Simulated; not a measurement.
# Ba2P6NaAl, PBE0: a self-consistent calculation at fixed positions

Program: an electronic-structure code (development build), plane waves with its own PAW datasets. The cell is a known structure type with other elements put in, at an estimated volume. It was generated, and needn't be a real material.

## Input

Lengths are in Å, energies in eV and positions fractional. Keys for the starting density, mixing and convergence are left out.

```yaml
crystal:
  lattice:
    - [0.0, 4.596457, 4.596457]
    - [4.596457, 0.0, 4.596457]
    - [4.596457, 4.596457, 0.0]
  atoms:
    - { symbol: Ba, position: [0.25, 0.25, 0.25] }
    - { symbol: Ba, position: [0.75, 0.75, 0.75] }
    - { symbol: P, position: [0.7744, 0.2256, 0.2256] }
    - { symbol: P, position: [0.2256, 0.7744, 0.2256] }
    - { symbol: P, position: [0.2256, 0.7744, 0.7744] }
    - { symbol: P, position: [0.7744, 0.2256, 0.7744] }
    - { symbol: P, position: [0.2256, 0.2256, 0.7744] }
    - { symbol: P, position: [0.7744, 0.7744, 0.2256] }
    - { symbol: Na, position: [0.5, 0.5, 0.5] }
    - { symbol: Al, position: [0.0, 0.0, 0.0] }
kpoints:
  mp_grid: { grid: [2, 2, 2], shift: [0, 0, 0] }
magnetization:
  spin_polarized: false
scf:
  occupations: { method: cold, width: 0.0101 }
hamiltonian:
  pseudopotentials: { kind: paw }
  xc: pbe0
basis:
  ecutwfc: 420
```

## Result

The hybrid ran on the mesh above. Its free energy and density were then corrected to a 4×4×4 mesh, by adding the change that a PBE run showed between the two meshes.

- Free energy: -18464.3733 eV per cell, -1846.4373 eV per atom (its zero depends on the PAW datasets)
- Valence electrons: 62
- k-points at the start of the run: 3
- Spin: not polarised

Electrons near each atom are the smooth valence density's integral over a sphere (radii in Å: Ba 1.40, P 1.39, Na 1.40, Al 1.40). The spheres may overlap, only waves up to 11 Å⁻¹ are summed, and the values aren't ionic charges.

| Atom | Electrons |
|---|---|
| Ba 1 | 7.42 |
| Ba 2 | 7.42 |
| P 3 | 4.50 |
| P 4 | 4.50 |
| P 5 | 4.50 |
| P 6 | 4.50 |
| P 7 | 4.50 |
| P 8 | 4.50 |
| Na 9 | 8.86 |
| Al 10 | 4.44 |

Long-wave Fourier components of the smooth valence density, as its integral over the cell times exp(-iG·r), in electrons:

| h k l | d, Å | Re | Im |
|---|---|---|---|
| 0 0 1 | 5.308 | -2.81 | 0.00 |
| 0 1 0 | 5.308 | -2.81 | 0.00 |
| 1 0 0 | 5.308 | -2.81 | 0.00 |
| 1 1 1 | 5.308 | -2.81 | 0.00 |
| 0 1 1 | 4.596 | 4.07 | 0.00 |
| 1 0 1 | 4.596 | 4.07 | 0.00 |
| 1 1 0 | 4.596 | 4.07 | 0.00 |
| 0 1 -1 | 3.250 | 11.7 | 0.00 |
| 1 0 -1 | 3.250 | 11.7 | 0.00 |
| 1 1 2 | 3.250 | 11.7 | 0.00 |
| 1 2 1 | 3.250 | 11.7 | 0.00 |
| 1 -1 0 | 3.250 | 11.7 | 0.00 |
| 2 1 1 | 3.250 | 11.7 | 0.00 |
| 0 1 2 | 2.772 | -6.37 | 0.00 |

This state isn't known to be the ground state.
